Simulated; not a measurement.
# Hf2ZnSnS4, a composed functional: a self-consistent calculation at fixed positions

Program: an electronic-structure code (development build), plane waves with its own PAW datasets. The cell is a known structure type with other elements put in, at an estimated volume. It was generated, and needn't be a real material.

## Input

Lengths are in Å, energies in eV and positions fractional. Keys for the starting density, mixing and convergence are left out.

```yaml
crystal:
  lattice:
    - [0.0, 5.643413, 0.0]
    - [5.643413, 0.0, 0.0]
    - [2.821706, 2.821706, -5.633651]
  atoms:
    - { symbol: Hf, position: [0.0, 0.0, 0.0] }
    - { symbol: Hf, position: [0.75, 0.25, 0.5] }
    - { symbol: Zn, position: [0.25, 0.75, 0.5] }
    - { symbol: Sn, position: [0.5, 0.5, 0.0] }
    - { symbol: S, position: [0.37161, 0.88441, 0.74358] }
    - { symbol: S, position: [0.11559, 0.11519, 0.25642] }
    - { symbol: S, position: [0.88481, 0.37201, 0.74358] }
    - { symbol: S, position: [0.62799, 0.62839, 0.25642] }
kpoints:
  mp_grid: { grid: [4, 4, 3], shift: [0.0, 0.0, 0.0] }
magnetization:
  spin_polarized: false
scf:
  occupations: { method: fermi_dirac }
  lower_state_search: "off"
hamiltonian:
  pseudopotentials: { kind: paw }
  xc:
    exchange: { pbe: { weight: 1.0, kappa: 0.783, mu: 0.1137 } }
    correlation: { pbe: { weight: 1.0, beta: 0.032 } }
basis:
  ecutwfc: 420
```

## Result

- Free energy: -43966.2386 eV per cell, -5495.7798 eV per atom (its zero depends on the PAW datasets)
- Energy extrapolated to zero smearing: -43966.1434 eV per cell
- Valence electrons: 102
- k-points at the start of the run: 26
- Spin: not polarised

Electrons near each atom are the smooth valence density's integral over a sphere (radii in Å: Hf 1.40, Zn 1.40, Sn 1.40, S 1.32). The spheres may overlap, only waves up to 11 Å⁻¹ are summed, and the values aren't ionic charges.

| Atom | Electrons |
|---|---|
| Hf 1 | 24.17 |
| Hf 2 | 24.14 |
| Zn 3 | 11.28 |
| Sn 4 | 12.37 |
| S 5 | 5.58 |
| S 6 | 5.58 |
| S 7 | 5.58 |
| S 8 | 5.58 |

Long-wave Fourier components of the smooth valence density, as its integral over the cell times exp(-iG·r), in electrons:

| h k l | d, Å | Re | Im |
|---|---|---|---|
| 0 0 1 | 5.634 | 0.21 | 0.00 |
| 0 1 1 | 5.046 | 11.4 | 11.7 |
| 1 0 0 | 5.046 | 11.4 | 11.7 |
| 0 1 0 | 5.046 | 11.4 | -11.7 |
| 1 0 1 | 5.046 | 11.4 | -11.7 |
| 1 1 1 | 3.990 | 0.44 | 0.00 |
| 1 -1 0 | 3.990 | 0.44 | 0.00 |
| 1 1 2 | 3.256 | 54.0 | 11.9 |
| 1 -1 -1 | 3.256 | 54.0 | 11.9 |
| 1 1 0 | 3.256 | 54.0 | -11.9 |
| 1 -1 1 | 3.256 | 54.0 | -11.9 |
| 0 1 2 | 3.127 | 9.03 | -9.24 |
| 1 0 2 | 3.127 | 9.03 | 9.24 |
| 1 0 -1 | 3.127 | 9.03 | -9.24 |

This state isn't known to be the ground state.
